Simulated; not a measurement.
# Ir2, r2SCAN: a self-consistent calculation at fixed positions

Program: an electronic-structure code (development build), plane waves with its own PAW datasets. The cell is a known structure type with other elements put in, at an estimated volume. It was generated, and needn't be a real material.

## Input

Lengths are in Å, energies in eV and positions fractional. Keys for the starting density, mixing and convergence are left out.

```yaml
crystal:
  lattice:
    - [2.589972, 0.0, 0.0]
    - [-1.294986, 2.242984, 0.0]
    - [0.0, 0.0, 4.141328]
  atoms:
    - { symbol: Ir, position: [0.33333, 0.66667, 0.25] }
    - { symbol: Ir, position: [0.66666, 0.33333, 0.75] }
kpoints:
  mp_grid: { grid: [8, 8, 4], shift: [0.0, 0.0, 0.5] }
magnetization:
  spin_polarized: false
scf:
  occupations: { method: fermi_dirac }
  lower_state_search: "off"
hamiltonian:
  pseudopotentials: { kind: paw }
  xc: r2scan
basis:
  ecutwfc: 500
```

## Result

- Free energy: -23895.9953 eV per cell, -11947.9976 eV per atom (its zero depends on the PAW datasets)
- Energy extrapolated to zero smearing: -23895.9432 eV per cell
- Valence electrons: 34
- k-points at the start of the run: 20
- Spin: not polarised

Electrons near each atom are the smooth valence density's integral over a sphere (radii in Å: Ir 1.40). The spheres may overlap, only waves up to 11 Å⁻¹ are summed, and the values aren't ionic charges.

| Atom | Electrons |
|---|---|
| Ir 1 | 16.92 |
| Ir 2 | 16.92 |

Long-wave Fourier components of the smooth valence density, as its integral over the cell times exp(-iG·r), in electrons:

| h k l | d, Å | Re | Im |
|---|---|---|---|
| 0 1 0 | 2.243 | -6.92 | 0.00 |
| 1 0 0 | 2.243 | -6.92 | 0.00 |
| 1 -1 0 | 2.243 | -6.92 | 0.00 |
| 0 0 2 | 2.071 | -12.1 | 0.00 |
| 1 0 1 | 1.972 | -9.58 | 0.00 |
| 1 0 -1 | 1.972 | 9.58 | 0.00 |
| 1 -1 1 | 1.972 | 9.58 | 0.00 |
| 1 -1 -1 | 1.972 | -9.58 | 0.00 |
| 0 1 1 | 1.972 | 9.58 | 0.00 |
| 0 1 -1 | 1.972 | -9.58 | 0.00 |
| 0 1 2 | 1.522 | 3.00 | 0.00 |
| 0 1 -2 | 1.522 | 3.00 | 0.00 |
| 1 0 2 | 1.522 | 3.00 | 0.00 |
| 1 0 -2 | 1.522 | 3.00 | 0.00 |

This state isn't known to be the ground state.
